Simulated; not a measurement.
# Ag2EuGe2, a composed functional: a self-consistent calculation at fixed positions

Program: an electronic-structure code (development build), plane waves with its own PAW datasets. The cell is a known structure type with other elements put in, at an estimated volume. It was generated, and needn't be a real material.

## Input

Lengths are in Å, energies in eV and positions fractional. Keys for the starting density, mixing and convergence are left out.

```yaml
crystal:
  lattice:
    - [0.0, 4.288668, 0.0]
    - [4.288668, 0.0, 0.0]
    - [2.144334, 2.144334, -5.728509]
  atoms:
    - { symbol: Ag, position: [0.75, 0.25, 0.5] }
    - { symbol: Ag, position: [0.25, 0.75, 0.5] }
    - { symbol: Eu, position: [0.0, 0.0, 0.0] }
    - { symbol: Ge, position: [0.378, 0.378, 0.244] }
    - { symbol: Ge, position: [0.622, 0.622, 0.756] }
kpoints:
  mp_grid: { grid: [5, 5, 3], shift: [0.5, 0.5, 0.0] }
magnetization:
  spin_polarized: false
scf:
  occupations: { method: fermi_dirac }
  lower_state_search: "off"
hamiltonian:
  pseudopotentials: { kind: paw }
  xc: { exchange: b88, correlation: lda }
basis:
  ecutwfc: 420
```

## Result

- Free energy: -32868.2202 eV per cell, -6573.6440 eV per atom (its zero depends on the PAW datasets)
- Energy extrapolated to zero smearing: -32867.9894 eV per cell
- Valence electrons: 83
- k-points at the start of the run: 24
- Spin: not polarised

Electrons near each atom are the smooth valence density's integral over a sphere (radii in Å: Ag 1.40, Eu 1.40, Ge 1.40). The spheres may overlap, only waves up to 11 Å⁻¹ are summed, and the values aren't ionic charges.

| Atom | Electrons |
|---|---|
| Ag 1 | 18.30 |
| Ag 2 | 18.30 |
| Eu 3 | 14.69 |
| Ge 4 | 13.07 |
| Ge 5 | 13.07 |

Long-wave Fourier components of the smooth valence density, as its integral over the cell times exp(-iG·r), in electrons:

| h k l | d, Å | Re | Im |
|---|---|---|---|
| 0 0 1 | 5.729 | -18.6 | 0.00 |
| 0 1 0 | 4.016 | -4.21 | 0.00 |
| 0 1 1 | 4.016 | -4.21 | 0.00 |
| 1 0 0 | 4.016 | -4.21 | 0.00 |
| 1 0 1 | 4.016 | -4.21 | 0.00 |
| 1 1 1 | 3.033 | 3.68 | 0.00 |
| 1 -1 0 | 3.033 | 3.68 | 0.00 |
| 0 0 2 | 2.864 | 14.7 | 0.00 |
| 0 1 2 | 2.852 | 21.8 | 0.00 |
| 0 1 -1 | 2.852 | 21.8 | 0.00 |
| 1 0 2 | 2.852 | 21.8 | 0.00 |
| 1 0 -1 | 2.852 | 21.8 | 0.00 |
| 1 1 0 | 2.680 | 32.5 | 0.00 |
| 1 1 2 | 2.680 | 32.5 | 0.00 |

A later search on this cell and these settings reached a state 14 meV per atom lower, so the state above isn't the ground state.
